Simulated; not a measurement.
# Cs2Gd2Mn2Se6, PBE: a self-consistent calculation at fixed positions

Program: an electronic-structure code (development build), plane waves with its own PAW datasets. The cell is strained, with displaced atoms. It was generated, and needn't be a real material.

## Input

Lengths are in Å, energies in eV and positions fractional. Keys for the starting density, mixing and convergence are left out.

```yaml
crystal:
  lattice:
    - [4.36864, 0.005099, 0.005118]
    - [2.174832, -8.184527, -0.013449]
    - [-0.01346, -0.022625, -11.283721]
  atoms:
    - { symbol: Cs, position: [0.777654, 0.517125, 0.753741] }
    - { symbol: Cs, position: [0.245446, 0.452836, 0.250246] }
    - { symbol: Gd, position: [0.946987, 0.002314, 0.012872] }
    - { symbol: Gd, position: [0.999331, 0.98718, 0.502717] }
    - { symbol: Mn, position: [0.425922, 0.066251, 0.755054] }
    - { symbol: Mn, position: [0.537043, 0.914419, 0.260528] }
    - { symbol: Se, position: [0.390023, 0.241409, 0.960795] }
    - { symbol: Se, position: [0.607, 0.781026, 0.455931] }
    - { symbol: Se, position: [0.603382, 0.78056, 0.053718] }
    - { symbol: Se, position: [0.360565, 0.256395, 0.557181] }
    - { symbol: Se, position: [0.060429, 0.898673, 0.753029] }
    - { symbol: Se, position: [0.944913, 0.109922, 0.271086] }
kpoints:
  mp_grid: { grid: [4, 3, 2], shift: [0.5, 0.5, 0.5] }
magnetization:
  spin_polarized: false
scf:
  occupations: { method: fermi_dirac }
  lower_state_search: "off"
hamiltonian:
  pseudopotentials: { kind: paw }
  xc: pbe
basis:
  ecutwfc: 420
```

## Result

- Free energy: -70614.5206 eV per cell, -5884.5434 eV per atom (its zero depends on the PAW datasets)
- Energy extrapolated to zero smearing: -70613.4999 eV per cell
- Valence electrons: 180
- k-points at the start of the run: 12
- Spin: not polarised

Electrons near each atom are the smooth valence density's integral over a sphere (radii in Å: Cs 1.40, Gd 1.40, Mn 1.40, Se 1.40). The spheres may overlap, only waves up to 11 Å⁻¹ are summed, and the values aren't ionic charges.

| Atom | Electrons |
|---|---|
| Cs 1 | 6.68 |
| Cs 2 | 6.68 |
| Gd 3 | 15.81 |
| Gd 4 | 15.81 |
| Mn 5 | 14.06 |
| Mn 6 | 14.11 |
| Se 7 | 14.95 |
| Se 8 | 15.06 |
| Se 9 | 15.00 |
| Se 10 | 14.88 |
| Se 11 | 15.04 |
| Se 12 | 14.99 |

Long-wave Fourier components of the smooth valence density, as its integral over the cell times exp(-iG·r), in electrons:

| h k l | d, Å | Re | Im |
|---|---|---|---|
| 0 0 1 | 11.284 | -1.90 | -1.06 |
| 0 1 0 | 8.187 | 73.0 | -0.04 |
| 0 1 1 | 6.639 | 8.72 | -3.08 |
| 0 1 -1 | 6.614 | -9.87 | 0.24 |
| 0 0 2 | 5.642 | 9.43 | 0.18 |
| 0 1 2 | 4.654 | -0.34 | 3.24 |
| 0 1 -2 | 4.637 | -0.81 | -2.36 |
| 1 0 0 | 4.223 | -10.8 | -1.08 |
| 1 1 0 | 4.218 | -14.5 | 1.06 |
| 0 2 0 | 4.093 | 4.95 | 14.1 |
| 1 0 -1 | 3.960 | -21.8 | 2.54 |
| 1 1 -1 | 3.953 | 10.8 | 4.98 |
| 1 0 1 | 3.951 | 14.8 | 5.75 |
| 1 1 1 | 3.950 | -12.4 | 4.36 |

This state isn't known to be the ground state.
